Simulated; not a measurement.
# P4U2, PBE +U: a self-consistent calculation at fixed positions

Program: an electronic-structure code (development build), plane waves with its own PAW datasets. The cell matches entry 9008338 of the Crystallography Open Database, at 1.008 times its volume per atom. It carries a charge of -1 e.

## Input

Lengths are in Å, energies in eV and positions fractional. Keys for the starting density, mixing and convergence are left out.

```yaml
crystal:
  lattice:
    - [3.81986609, 0.0, 0.0]
    - [0.0, 3.81986609, 0.0]
    - [0.0, 0.0, 7.78410508]
  atoms:
    - { symbol: P, position: [0.0, 0.0, 0.0] }
    - { symbol: P, position: [0.5, 0.5, 0.0] }
    - { symbol: P, position: [0.5, 0.0, 0.635] }
    - { symbol: P, position: [0.0, 0.5, 0.365] }
    - { symbol: U, position: [0.5, 0.0, 0.28], spin: 2.0 }
    - { symbol: U, position: [0.0, 0.5, 0.72], spin: 2.0 }
kpoints:
  mp_grid: { grid: [5, 5, 3], shift: [0.0, 0.0, 0.5] }
magnetization:
  spin_polarized: true
scf:
  occupations: { method: fermi_dirac }
hamiltonian:
  pseudopotentials: { kind: paw }
  xc: pbe
  hubbard: { projectors: atomic, sites: [{ species: U, l: f, u_eff: 6.36 }] }
total_charge: -1
basis:
  ecutwfc: 420
```

## Result

- Free energy: -31186.9870 eV per cell, -5197.8312 eV per atom (its zero depends on the PAW datasets)
- Energy extrapolated to zero smearing: -31186.9497 eV per cell
- Valence electrons: 49
- k-points at the start of the run: 38 (the crystal's symmetry wasn't imposed)
- Spin: collinear
- Total spin moment of the cell: about 5.0 μB

Electrons near each atom are the smooth valence density's integral over a sphere (radii in Å: P 1.39, U 1.40). The spheres may overlap, only waves up to 11 Å⁻¹ are summed, and the values aren't ionic charges. The spin moments are the program's own, from other spheres that don't overlap.

| Atom | Electrons | Spin moment, μB |
|---|---|---|
| P 1 | 4.63 | -0.06 |
| P 2 | 4.63 | -0.06 |
| P 3 | 4.86 | -0.17 |
| P 4 | 4.86 | -0.17 |
| U 5 | 11.20 | 2.42 |
| U 6 | 11.20 | 2.42 |

Long-wave Fourier components of the smooth valence density, as the integral over the cell of the density times exp(-iG·r), in electrons:

| h k l | d, Å | Re | Im |
|---|---|---|---|
| 0 0 1 | 7.784 | -1.66 | 0.00 |
| 0 0 2 | 3.892 | -9.93 | 0.00 |
| 0 1 0 | 3.820 | 0.00 | 0.03 |
| 1 0 0 | 3.820 | 0.00 | 0.03 |
| 0 1 1 | 3.429 | 0.00 | -9.75 |
| 0 1 -1 | 3.429 | 0.00 | 9.73 |
| 1 0 1 | 3.429 | 0.00 | 9.73 |
| 1 0 -1 | 3.429 | 0.00 | -9.75 |
| 0 1 2 | 2.726 | 0.00 | 0.51 |
| 0 1 -2 | 2.726 | 0.00 | -0.50 |
| 1 0 2 | 2.726 | 0.00 | -0.50 |
| 1 0 -2 | 2.726 | 0.00 | 0.51 |
| 1 1 0 | 2.701 | -9.21 | 0.00 |
| 1 -1 0 | 2.701 | -9.25 | 0.00 |

This state isn't known to be the ground state. An open f shell has many self-consistent states, and a run often ends in a higher one.
